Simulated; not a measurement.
# AuP2O6, r2SCAN: a self-consistent calculation at fixed positions

Program: an electronic-structure code (development build), plane waves with its own PAW datasets. The cell is a known structure type with other elements put in, at an estimated volume. It was generated, and needn't be a real material.

## Input

Lengths are in Å, energies in eV and positions fractional. Keys for the starting density, mixing and convergence are left out.

```yaml
crystal:
  lattice:
    - [4.565869, 0.0, 0.0]
    - [-2.282935, 3.954162, 0.0]
    - [0.0, 0.0, 4.693049]
  atoms:
    - { symbol: Au, position: [0.0, 0.0, 0.0] }
    - { symbol: P, position: [0.3333, 0.6667, 0.5] }
    - { symbol: P, position: [0.6667, 0.3333, 0.5] }
    - { symbol: O, position: [0.38, 0.0, 0.2955] }
    - { symbol: O, position: [0.0, 0.38, 0.2955] }
    - { symbol: O, position: [0.62, 0.62, 0.2955] }
    - { symbol: O, position: [0.0, 0.62, 0.7045] }
    - { symbol: O, position: [0.62, 0.0, 0.7045] }
    - { symbol: O, position: [0.38, 0.38, 0.7045] }
kpoints:
  mp_grid: { grid: [5, 5, 4], shift: [0.0, 0.0, 0.5] }
magnetization:
  spin_polarized: false
scf:
  occupations: { method: gaussian, width: 0.0236 }
  lower_state_search: "off"
hamiltonian:
  pseudopotentials: { kind: paw }
  xc: r2scan
basis:
  ecutwfc: 500
```

## Result

- Free energy: -18090.7080 eV per cell, -2010.0787 eV per atom (its zero depends on the PAW datasets)
- Energy extrapolated to zero smearing: -18090.7074 eV per cell
- Valence electrons: 65
- k-points at the start of the run: 30
- Spin: not polarised

Electrons near each atom are the smooth valence density's integral over a sphere (radii in Å: Au 1.40, P 1.39, O 0.95). The spheres may overlap, only waves up to 11 Å⁻¹ are summed, and the values aren't ionic charges.

| Atom | Electrons |
|---|---|
| Au 1 | 17.76 |
| P 2 | 8.42 |
| P 3 | 8.42 |
| O 4 | 5.93 |
| O 5 | 5.93 |
| O 6 | 5.93 |
| O 7 | 5.93 |
| O 8 | 5.93 |
| O 9 | 5.93 |

Long-wave Fourier components of the smooth valence density, as its integral over the cell times exp(-iG·r), in electrons:

| h k l | d, Å | Re | Im |
|---|---|---|---|
| 0 0 1 | 4.693 | 0.38 | 0.00 |
| 0 1 0 | 3.954 | 7.06 | 0.00 |
| 1 0 0 | 3.954 | 7.06 | 0.00 |
| 1 -1 0 | 3.954 | 7.06 | 0.00 |
| 0 1 1 | 3.024 | 14.4 | 0.00 |
| 0 1 -1 | 3.024 | 14.4 | 0.00 |
| 1 0 1 | 3.024 | 14.4 | 0.00 |
| 1 0 -1 | 3.024 | 14.4 | 0.00 |
| 1 -1 1 | 3.024 | 14.4 | 0.00 |
| 1 -1 -1 | 3.024 | 14.4 | 0.00 |
| 0 0 2 | 2.346 | -7.78 | 0.00 |
| 1 1 1 | 2.053 | -5.09 | 0.00 |
| 1 1 -1 | 2.053 | 23.6 | 0.00 |
| 1 -2 1 | 2.053 | -5.09 | 0.00 |

This state isn't known to be the ground state.
